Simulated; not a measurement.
# Nb2P2S2, r2SCANh: a self-consistent calculation at fixed positions

Program: an electronic-structure code (development build), plane waves with its own PAW datasets. The cell is strained, with displaced atoms. It was generated, and needn't be a real material.

## Input

Lengths are in Å, energies in eV and positions fractional. Keys for the starting density, mixing and convergence are left out.

```yaml
crystal:
  lattice:
    - [-0.094054, -0.019409, 4.822814]
    - [3.548391, -0.020686, -0.068435]
    - [1.785483, 5.949621, -2.470024]
  atoms:
    - { symbol: Nb, position: [0.625306, 0.880893, 0.230363], spin: 1.0 }
    - { symbol: Nb, position: [0.395773, 0.132463, 0.75514], spin: 1.0 }
    - { symbol: P, position: [0.221909, 0.488364, 0.007991] }
    - { symbol: P, position: [0.785273, 0.492167, 0.004784] }
    - { symbol: S, position: [0.23659, 0.808551, 0.419625] }
    - { symbol: S, position: [0.820145, 0.208076, 0.574381] }
kpoints:
  mp_grid: { grid: [4, 5, 3], shift: [0, 0, 0] }
magnetization:
  spin_polarized: true
scf:
  occupations: { method: cold, width: 0.0488 }
hamiltonian:
  pseudopotentials: { kind: paw }
  xc: r2scanh
basis:
  ecutwfc: 500
```

## Result

- Free energy: -12461.3237 eV per cell, -2076.8873 eV per atom (its zero depends on the PAW datasets)
- Energy extrapolated to zero smearing: -12461.3237 eV per cell
- Valence electrons: 48
- k-points at the start of the run: 31
- Spin: collinear, with every site's spin moment under 0.01 μB

Electrons near each atom are the smooth valence density's integral over a sphere (radii in Å: Nb 1.40, P 1.39, S 1.32). The spheres may overlap, only waves up to 11 Å⁻¹ are summed, and the values aren't ionic charges.

| Atom | Electrons |
|---|---|
| Nb 1 | 11.30 |
| Nb 2 | 11.22 |
| P 3 | 4.87 |
| P 4 | 4.98 |
| S 5 | 5.41 |
| S 6 | 5.40 |

Long-wave Fourier components of the smooth valence density, as the integral over the cell of the density times exp(-iG·r), in electrons:

| h k l | d, Å | Re | Im |
|---|---|---|---|
| 0 0 1 | 5.950 | 0.74 | -0.40 |
| 1 0 -1 | 4.481 | -10.3 | 1.15 |
| 1 0 0 | 4.454 | -10.7 | 0.53 |
| 0 1 0 | 3.410 | 8.23 | -0.82 |
| 0 1 1 | 3.387 | 8.23 | -0.11 |
| 1 0 -2 | 3.076 | 5.80 | -0.55 |
| 1 0 1 | 3.050 | 4.99 | 0.42 |
| 0 0 2 | 2.975 | -6.55 | -1.38 |
| 1 -1 -1 | 2.911 | -8.73 | 0.19 |
| 1 1 0 | 2.805 | -8.43 | 0.25 |
| 0 1 -1 | 2.660 | -12.9 | 0.62 |
| 0 1 2 | 2.628 | -11.4 | -0.27 |
| 1 -1 0 | 2.620 | -4.51 | 0.48 |
| 1 -1 -2 | 2.610 | -5.26 | 0.72 |

This state isn't known to be the ground state.
